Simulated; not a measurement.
# Ba2Mn2Br2F2, r2SCAN with spin-orbit coupling: a self-consistent calculation at fixed positions

Program: an electronic-structure code (development build), plane waves with its own PAW datasets. The cell is a known structure type with other elements put in, then strained and with its atoms displaced. It was generated, and needn't be a real material.

## Input

Lengths are in Å, energies in eV and positions fractional. Keys for the starting density, mixing and convergence are left out.

```yaml
crystal:
  lattice:
    - [4.38518, -0.003925, -0.053786]
    - [-0.003925, 4.337457, -0.022158]
    - [-0.122313, -0.05039, 9.817078]
  atoms:
    - { symbol: Ba, position: [0.256387, 0.241547, 0.331678] }
    - { symbol: Ba, position: [0.797176, 0.729299, 0.671022] }
    - { symbol: Mn, position: [0.215951, 0.799149, 0.012039], spin: 4.5, spin_axis: [-0.01246, -0.00513, 0.99991] }
    - { symbol: Mn, position: [0.768639, 0.249107, 0.009574], spin: 4.5, spin_axis: [-0.01246, -0.00513, 0.99991] }
    - { symbol: Br, position: [0.696201, 0.735271, 0.136473] }
    - { symbol: Br, position: [0.263501, 0.198221, 0.820614] }
    - { symbol: F, position: [0.231817, 0.755257, 0.511463] }
    - { symbol: F, position: [0.770408, 0.252314, 0.535387] }
kpoints:
  mp_grid: { grid: [4, 4, 2], shift: [0.0, 0.5, 0.0] }
magnetization:
  noncollinear: true
  spin_orbit: true
scf:
  occupations: { method: fermi_dirac }
hamiltonian:
  pseudopotentials: { kind: paw_fr }
  xc: r2scan
basis:
  ecutwfc: 500
```

## Result

- Free energy: -26913.9797 eV per cell, -3364.2475 eV per atom (its zero depends on the PAW datasets)
- Energy extrapolated to zero smearing: -26913.9335 eV per cell
- Valence electrons: 78
- k-points at the start of the run: 32
- Spin: spinor wavefunctions
- Total spin moment of the cell: about (-0.1, 0.0, 7.0) μB

Electrons near each atom are the smooth valence density's integral over a sphere (radii in Å: Ba 1.40, Mn 1.40, Br 1.40, F 0.96). The spheres may overlap, only waves up to 11 Å⁻¹ are summed, and the values aren't ionic charges. The spin moments are the program's own, under a smooth weight round each atom that overlaps its neighbours', so an atom can show some of a neighbour's spin and they needn't add up to the total.

| Atom | Electrons | Spin moment (x, y, z), μB |
|---|---|---|
| Ba 1 | 7.32 | 0.00, 0.00, -0.05 |
| Ba 2 | 7.39 | 0.00, 0.00, -0.02 |
| Mn 3 | 14.19 | -0.04, -0.02, 3.43 |
| Mn 4 | 14.12 | -0.04, -0.02, 3.49 |
| Br 5 | 6.32 | 0.00, 0.00, 0.06 |
| Br 6 | 6.19 | 0.00, 0.00, 0.03 |
| F 7 | 6.72 | 0.00, 0.00, -0.01 |
| F 8 | 6.73 | 0.00, 0.00, -0.01 |

Long-wave Fourier components of the smooth valence density, as its integral over the cell times exp(-iG·r), in electrons:

| h k l | d, Å | Re | Im |
|---|---|---|---|
| 0 0 1 | 9.815 | 13.7 | 1.13 |
| 0 0 2 | 4.907 | 27.3 | -8.33 |
| 1 0 0 | 4.384 | 5.28 | -0.34 |
| 0 1 0 | 4.337 | 4.60 | -0.47 |
| 1 0 -1 | 4.040 | 4.12 | -0.97 |
| 0 1 -1 | 3.982 | 5.32 | -0.06 |
| 1 0 1 | 3.967 | -2.28 | 3.47 |
| 0 1 1 | 3.952 | 2.90 | 0.78 |
| 1 0 -2 | 3.310 | -8.76 | 2.46 |
| 0 0 3 | 3.272 | 13.1 | -2.42 |
| 0 1 -2 | 3.267 | -7.69 | 0.14 |
| 0 1 2 | 3.233 | 13.5 | 2.45 |
| 1 0 2 | 3.230 | 17.9 | 0.10 |
| 1 -1 0 | 3.086 | -18.1 | -6.52 |

This state isn't known to be the ground state.
